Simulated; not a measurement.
# Ba2H9N, r2SCAN: a self-consistent calculation at fixed positions

Program: an electronic-structure code (development build), plane waves with its own PAW datasets. The cell is a known structure type with other elements put in, then strained and with its atoms displaced. It was generated, and needn't be a real material.

## Input

Lengths are in Å, energies in eV and positions fractional. Keys for the starting density, mixing and convergence are left out.

```yaml
crystal:
  lattice:
    - [3.445683, 5.685078, -0.120919]
    - [-3.351577, 5.630745, -0.059378]
    - [-0.033883, -0.057312, 3.731153]
  atoms:
    - { symbol: Ba, position: [0.319677, 0.337652, 0.993175] }
    - { symbol: Ba, position: [0.678277, 0.66013, 0.976432] }
    - { symbol: H, position: [0.171043, 0.004427, 0.036606] }
    - { symbol: H, position: [0.999236, 0.832343, 0.972649] }
    - { symbol: H, position: [0.824624, 0.168574, 0.976109] }
    - { symbol: "N", position: [0.994959, 0.008477, 0.988118] }
    - { symbol: H, position: [0.459863, 0.555282, 0.485088] }
    - { symbol: H, position: [0.550482, 0.005185, 0.491701] }
    - { symbol: H, position: [0.006051, 0.453282, 0.498385] }
    - { symbol: H, position: [0.309322, 0.700278, 0.529717] }
    - { symbol: H, position: [0.711514, 0.999964, 0.510218] }
    - { symbol: H, position: [0.003437, 0.310372, 0.526598] }
kpoints:
  mp_grid: { grid: [3, 3, 5], shift: [0.5, 0.0, 0.5] }
magnetization:
  spin_polarized: false
scf:
  occupations: { method: fermi_dirac }
  lower_state_search: "off"
hamiltonian:
  pseudopotentials: { kind: paw }
  xc: r2scan
basis:
  ecutwfc: 500
```

## Result

- Free energy: -12454.6497 eV per cell, -1037.8875 eV per atom (its zero depends on the PAW datasets)
- Energy extrapolated to zero smearing: -12454.5831 eV per cell
- Valence electrons: 34
- k-points at the start of the run: 23
- Spin: not polarised

Electrons near each atom are the smooth valence density's integral over a sphere (radii in Å: Ba 1.40, H 0.66, N 1.02). The spheres may overlap, only waves up to 11 Å⁻¹ are summed, and the values aren't ionic charges.

| Atom | Electrons |
|---|---|
| Ba 1 | 7.44 |
| Ba 2 | 7.44 |
| H 3 | 0.73 |
| H 4 | 0.77 |
| H 5 | 0.78 |
| N 6 | 5.08 |
| H 7 | 0.66 |
| H 8 | 0.64 |
| H 9 | 0.69 |
| H 10 | 0.60 |
| H 11 | 0.58 |
| H 12 | 0.64 |

Long-wave Fourier components of the smooth valence density, as its integral over the cell times exp(-iG·r), in electrons:

| h k l | d, Å | Re | Im |
|---|---|---|---|
| 1 0 0 | 5.867 | -0.32 | 0.14 |
| 0 1 0 | 5.785 | -1.69 | -0.26 |
| 1 1 0 | 5.655 | -1.73 | -0.20 |
| 0 0 1 | 3.729 | 10.4 | 1.48 |
| 1 -1 0 | 3.398 | 10.6 | 2.23 |
| 2 1 0 | 3.319 | 9.89 | -1.33 |
| 1 2 0 | 3.275 | 10.3 | 1.94 |
| 1 0 -1 | 3.193 | 2.24 | -0.17 |
| 1 1 -1 | 3.159 | 0.77 | -0.08 |
| 0 1 -1 | 3.135 | 1.46 | -0.11 |
| 0 1 1 | 3.133 | 0.79 | -0.47 |
| 1 0 1 | 3.103 | 1.38 | 0.25 |
| 1 1 1 | 3.070 | 1.29 | -0.06 |
| 2 0 0 | 2.933 | 0.73 | 0.14 |

This state isn't known to be the ground state.
